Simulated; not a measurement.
# AgCd3, a composed functional: a self-consistent calculation at fixed positions

Program: an electronic-structure code (development build), plane waves with its own PAW datasets. The cell is a known structure type with other elements put in, at an estimated volume. It was generated, and needn't be a real material.

## Input

Lengths are in Å, energies in eV and positions fractional. Keys for the starting density, mixing and convergence are left out.

```yaml
crystal:
  lattice:
    - [4.419412, 0.0, 0.0]
    - [0.0, 4.419412, 0.0]
    - [0.0, 0.0, 4.419412]
  atoms:
    - { symbol: Ag, position: [0.0, 0.0, 0.0] }
    - { symbol: Cd, position: [0.0, 0.5, 0.5] }
    - { symbol: Cd, position: [0.5, 0.0, 0.5] }
    - { symbol: Cd, position: [0.5, 0.5, 0.0] }
kpoints:
  mp_grid: { grid: [4, 4, 4], shift: [0.0, 0.0, 0.0] }
magnetization:
  spin_polarized: false
scf:
  occupations: { method: fermi_dirac }
  lower_state_search: "off"
hamiltonian:
  pseudopotentials: { kind: paw }
  xc: { exchange: rpw86, correlation: lyp }
basis:
  ecutwfc: 420
```

## Result

- Free energy: -32528.4746 eV per cell, -8132.1187 eV per atom (its zero depends on the PAW datasets)
- Energy extrapolated to zero smearing: -32528.4389 eV per cell
- Valence electrons: 79
- k-points at the start of the run: 10
- Spin: not polarised

Electrons near each atom are the smooth valence density's integral over a sphere (radii in Å: Ag 1.40, Cd 1.40). The spheres may overlap, only waves up to 11 Å⁻¹ are summed, and the values aren't ionic charges.

| Atom | Electrons |
|---|---|
| Ag 1 | 18.00 |
| Cd 2 | 18.75 |
| Cd 3 | 18.75 |
| Cd 4 | 18.75 |

Long-wave Fourier components of the smooth valence density, as its integral over the cell times exp(-iG·r), in electrons:

| h k l | d, Å | Re | Im |
|---|---|---|---|
| 0 0 1 | 4.419 | -0.84 | 0.00 |
| 0 1 0 | 4.419 | -0.84 | 0.00 |
| 1 0 0 | 4.419 | -0.84 | 0.00 |
| 0 1 1 | 3.125 | -0.81 | 0.00 |
| 0 1 -1 | 3.125 | -0.81 | 0.00 |
| 1 0 1 | 3.125 | -0.81 | 0.00 |
| 1 0 -1 | 3.125 | -0.81 | 0.00 |
| 1 1 0 | 3.125 | -0.81 | 0.00 |
| 1 -1 0 | 3.125 | -0.81 | 0.00 |
| 1 1 1 | 2.551 | 46.7 | 0.00 |
| 1 1 -1 | 2.551 | 46.7 | 0.00 |
| 1 -1 1 | 2.551 | 46.7 | 0.00 |
| 1 -1 -1 | 2.551 | 46.7 | 0.00 |
| 0 0 2 | 2.210 | 40.5 | 0.00 |

This state isn't known to be the ground state.
